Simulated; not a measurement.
# F4Se4Hg6, r2SCAN: a self-consistent calculation at fixed positions

Program: an electronic-structure code (development build), plane waves with its own PAW datasets. The cell is a known structure type with other elements put in, at an estimated volume. It was generated, and needn't be a real material.

## Input

Lengths are in Å, energies in eV and positions fractional. Keys for the starting density, mixing and convergence are left out.

```yaml
crystal:
  lattice:
    - [-4.121851, 4.121851, 4.121851]
    - [4.121851, -4.121851, 4.121851]
    - [4.121851, 4.121851, -4.121851]
  atoms:
    - { symbol: F, position: [0.08, 0.08, 0.08] }
    - { symbol: F, position: [0.5, 0.0, 0.42] }
    - { symbol: F, position: [0.42, 0.5, 0.0] }
    - { symbol: F, position: [0.0, 0.42, 0.5] }
    - { symbol: Se, position: [0.576, 0.576, 0.576] }
    - { symbol: Se, position: [0.5, 0.0, 0.924] }
    - { symbol: Se, position: [0.924, 0.5, 0.0] }
    - { symbol: Se, position: [0.0, 0.924, 0.5] }
    - { symbol: Hg, position: [0.25, 0.578, 0.328] }
    - { symbol: Hg, position: [0.75, 0.922, 0.172] }
    - { symbol: Hg, position: [0.328, 0.25, 0.578] }
    - { symbol: Hg, position: [0.172, 0.75, 0.922] }
    - { symbol: Hg, position: [0.578, 0.328, 0.25] }
    - { symbol: Hg, position: [0.922, 0.172, 0.75] }
kpoints:
  mp_grid: { grid: [3, 3, 3], shift: [0.5, 0.5, 0.5] }
magnetization:
  spin_polarized: false
scf:
  occupations: { method: fermi_dirac }
  lower_state_search: "off"
hamiltonian:
  pseudopotentials: { kind: paw }
  xc: r2scan
basis:
  ecutwfc: 500
```

## Result

- Free energy: -108118.7535 eV per cell, -7722.7681 eV per atom (its zero depends on the PAW datasets)
- Energy extrapolated to zero smearing: -108118.7535 eV per cell
- Valence electrons: 212
- k-points at the start of the run: 4
- Spin: not polarised

Electrons near each atom are the smooth valence density's integral over a sphere (radii in Å: F 0.96, Se 1.40, Hg 1.40). The spheres may overlap, only waves up to 11 Å⁻¹ are summed, and the values aren't ionic charges.

| Atom | Electrons |
|---|---|
| F 1 | 6.66 |
| F 2 | 6.66 |
| F 3 | 6.66 |
| F 4 | 6.66 |
| Se 5 | 15.31 |
| Se 6 | 15.31 |
| Se 7 | 15.31 |
| Se 8 | 15.31 |
| Hg 9 | 18.64 |
| Hg 10 | 18.64 |
| Hg 11 | 18.64 |
| Hg 12 | 18.64 |
| Hg 13 | 18.64 |
| Hg 14 | 18.64 |

Long-wave Fourier components of the smooth valence density, as its integral over the cell times exp(-iG·r), in electrons:

| h k l | d, Å | Re | Im |
|---|---|---|---|
| 0 0 1 | 5.829 | 0.00 | -7.71 |
| 0 1 0 | 5.829 | 0.00 | -7.71 |
| 0 1 -1 | 5.829 | 0.00 | 7.71 |
| 1 0 0 | 5.829 | 0.00 | -7.71 |
| 1 0 -1 | 5.829 | 0.00 | -7.71 |
| 1 -1 0 | 5.829 | 0.00 | 7.71 |
| 1 1 -1 | 4.122 | -40.4 | 0.00 |
| 1 -1 1 | 4.122 | -40.4 | 0.00 |
| 1 -1 -1 | 4.122 | -40.4 | 0.00 |
| 0 1 1 | 3.365 | 14.9 | 22.4 |
| 0 1 -2 | 3.365 | 14.9 | 22.4 |
| 1 0 1 | 3.365 | 14.9 | 22.4 |
| 1 0 -2 | 3.365 | -14.9 | -22.4 |
| 1 -2 0 | 3.365 | 14.9 | 22.4 |

This state isn't known to be the ground state.
